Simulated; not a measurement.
# Ag2S4Cu2, r2SCAN +U: a self-consistent calculation at fixed positions

Program: an electronic-structure code (development build), plane waves with its own PAW datasets. The cell is a known structure type with other elements put in, at an estimated volume. It was generated, and needn't be a real material.

## Input

Lengths are in Å, energies in eV and positions fractional. Keys for the starting density, mixing and convergence are left out.

```yaml
crystal:
  lattice:
    - [1.7405358, 3.01469517, 0.0]
    - [-3.48107159, 6.02939035, 0.0]
    - [0.0, -2.00979745, 6.82837064]
  atoms:
    - { symbol: Ag, position: [0.0, 0.0, 0.0] }
    - { symbol: Ag, position: [0.0, 0.5, 0.0] }
    - { symbol: S, position: [0.142, 0.071, 0.426] }
    - { symbol: S, position: [0.142, 0.571, 0.426] }
    - { symbol: S, position: [0.26, 0.13, 0.78] }
    - { symbol: S, position: [0.26, 0.63, 0.78] }
    - { symbol: Cu, position: [0.858, 0.429, 0.574], spin: 1.0 }
    - { symbol: Cu, position: [0.858, 0.929, 0.574], spin: -1.0 }
kpoints:
  mp_grid: { grid: [6, 3, 3], shift: [0.0, 0.5, 0.5] }
magnetization:
  spin_polarized: true
scf:
  occupations: { method: fermi_dirac, width: 0.0239 }
hamiltonian:
  pseudopotentials: { kind: paw }
  xc: r2scan
  hubbard:
    projectors: all-electron-ortho-atomic
    sites: [{ species: Cu, l: d, u_eff: 3.12 }]
total_charge: -1
basis:
  ecutwfc: 500
```

## Result

- Free energy: -32080.1887 eV per cell, -4010.0236 eV per atom (its zero depends on the PAW datasets)
- Energy extrapolated to zero smearing: -32080.1848 eV per cell
- Valence electrons: 101
- k-points at the start of the run: 28
- Spin: collinear
- Total spin moment of the cell: about -1.7 μB

Electrons near each atom are the smooth valence density's integral over a sphere (radii in Å: Ag 1.40, S 1.32, Cu 1.40). The spheres may overlap, only waves up to 11 Å⁻¹ are summed, and the values aren't ionic charges. The spin moments are the program's own, from other spheres that don't overlap.

| Atom | Electrons | Spin moment, μB |
|---|---|---|
| Ag 1 | 18.11 | -0.06 |
| Ag 2 | 18.11 | -0.06 |
| S 3 | 5.50 | -0.23 |
| S 4 | 5.50 | -0.23 |
| S 5 | 5.58 | -0.20 |
| S 6 | 5.58 | -0.20 |
| Cu 7 | 19.09 | -0.17 |
| Cu 8 | 19.09 | -0.17 |

Long-wave Fourier components of the smooth valence density, as its integral over the cell times exp(-iG·r), in electrons:

| h k l | d, Å | Re | Im |
|---|---|---|---|
| 0 0 1 | 6.828 | -4.51 | 21.4 |
| 0 0 2 | 3.414 | 43.7 | -17.0 |
| 0 2 0 | 2.983 | 46.3 | 13.6 |
| 1 0 0 | 2.983 | 46.3 | 13.6 |
| 1 2 -1 | 2.983 | 46.3 | -13.6 |
| 0 2 -1 | 2.892 | 12.7 | -23.9 |
| 1 0 -1 | 2.892 | 12.7 | -23.9 |
| 1 2 0 | 2.892 | 12.7 | 23.9 |
| 0 2 1 | 2.598 | -1.95 | -10.7 |
| 1 0 1 | 2.598 | -1.95 | -10.7 |
| 1 2 -2 | 2.598 | -1.94 | 10.7 |
| 0 2 -2 | 2.428 | 12.8 | 25.3 |
| 1 0 -2 | 2.428 | 12.9 | 25.3 |
| 1 2 1 | 2.428 | 12.8 | -25.3 |

This state isn't known to be the ground state.
